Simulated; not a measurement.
# TiCGa4Se4, r2SCAN: a self-consistent calculation at fixed positions

Program: an electronic-structure code (development build), plane waves with its own PAW datasets. The cell is a stack of two films. It was generated, and needn't be a real material.

## Input

Lengths are in Å, energies in eV and positions fractional. Keys for the starting density, mixing and convergence are left out.

```yaml
crystal:
  lattice:
    - [3.402998, 0.001179, -0.020114]
    - [1.702954, 4.398626, 0.018404]
    - [-0.086148, 0.098783, 15.158911]
  atoms:
    - { symbol: Ti, position: [0.675366, 0.134641, 0.025652] }
    - { symbol: C, position: [0.298216, 0.85744, 0.08385] }
    - { symbol: Ga, position: [0.397746, 0.490905, 0.916473] }
    - { symbol: Ga, position: [0.085319, 0.156803, 0.488928] }
    - { symbol: Ga, position: [0.424992, 0.486013, 0.657909] }
    - { symbol: Ga, position: [0.071188, 0.168039, 0.231558] }
    - { symbol: Se, position: [0.414874, 0.488661, 0.295903] }
    - { symbol: Se, position: [0.083092, 0.153351, 0.719646] }
    - { symbol: Se, position: [0.412508, 0.503263, 0.420771] }
    - { symbol: Se, position: [0.088081, 0.184519, 0.849078] }
kpoints:
  mp_grid: { grid: [6, 4, 2], shift: [0.5, 0.5, 0.0] }
magnetization:
  spin_polarized: false
scf:
  occupations: { method: fermi_dirac }
  lower_state_search: "off"
hamiltonian:
  pseudopotentials: { kind: paw }
  xc: r2scan
basis:
  ecutwfc: 500
```

## Result

- Free energy: -39818.4914 eV per cell, -3981.8491 eV per atom (its zero depends on the PAW datasets)
- Energy extrapolated to zero smearing: -39818.4151 eV per cell
- Valence electrons: 132
- k-points at the start of the run: 24
- Spin: not polarised

Electrons near each atom are the smooth valence density's integral over a sphere (radii in Å: Ti 1.40, C 1.06, Ga 1.40, Se 1.40). The spheres may overlap, only waves up to 11 Å⁻¹ are summed, and the values aren't ionic charges.

| Atom | Electrons |
|---|---|
| Ti 1 | 10.75 |
| C 2 | 3.30 |
| Ga 3 | 12.29 |
| Ga 4 | 11.85 |
| Ga 5 | 11.93 |
| Ga 6 | 11.90 |
| Se 7 | 15.90 |
| Se 8 | 15.70 |
| Se 9 | 15.89 |
| Se 10 | 15.75 |

Long-wave Fourier components of the smooth valence density, as its integral over the cell times exp(-iG·r), in electrons:

| h k l | d, Å | Re | Im |
|---|---|---|---|
| 0 0 1 | 15.157 | -4.32 | 5.28 |
| 0 0 2 | 7.579 | -9.36 | 20.7 |
| 0 0 3 | 5.052 | 8.51 | 1.00 |
| 0 1 0 | 4.398 | -15.6 | -47.4 |
| 0 1 1 | 4.238 | 26.4 | 6.67 |
| 0 1 -1 | 4.209 | 4.66 | -10.0 |
| 0 1 2 | 3.825 | 7.58 | -9.17 |
| 0 0 4 | 3.789 | 11.2 | 17.0 |
| 0 1 -2 | 3.782 | -4.83 | 27.6 |
| 0 1 3 | 3.339 | -18.2 | -3.25 |
| 0 1 -3 | 3.296 | -22.4 | 20.8 |
| 1 1 0 | 3.174 | 38.6 | -13.0 |
| 1 0 0 | 3.173 | -3.44 | -37.5 |
| 1 0 -1 | 3.115 | -1.95 | -1.68 |

This state isn't known to be the ground state.
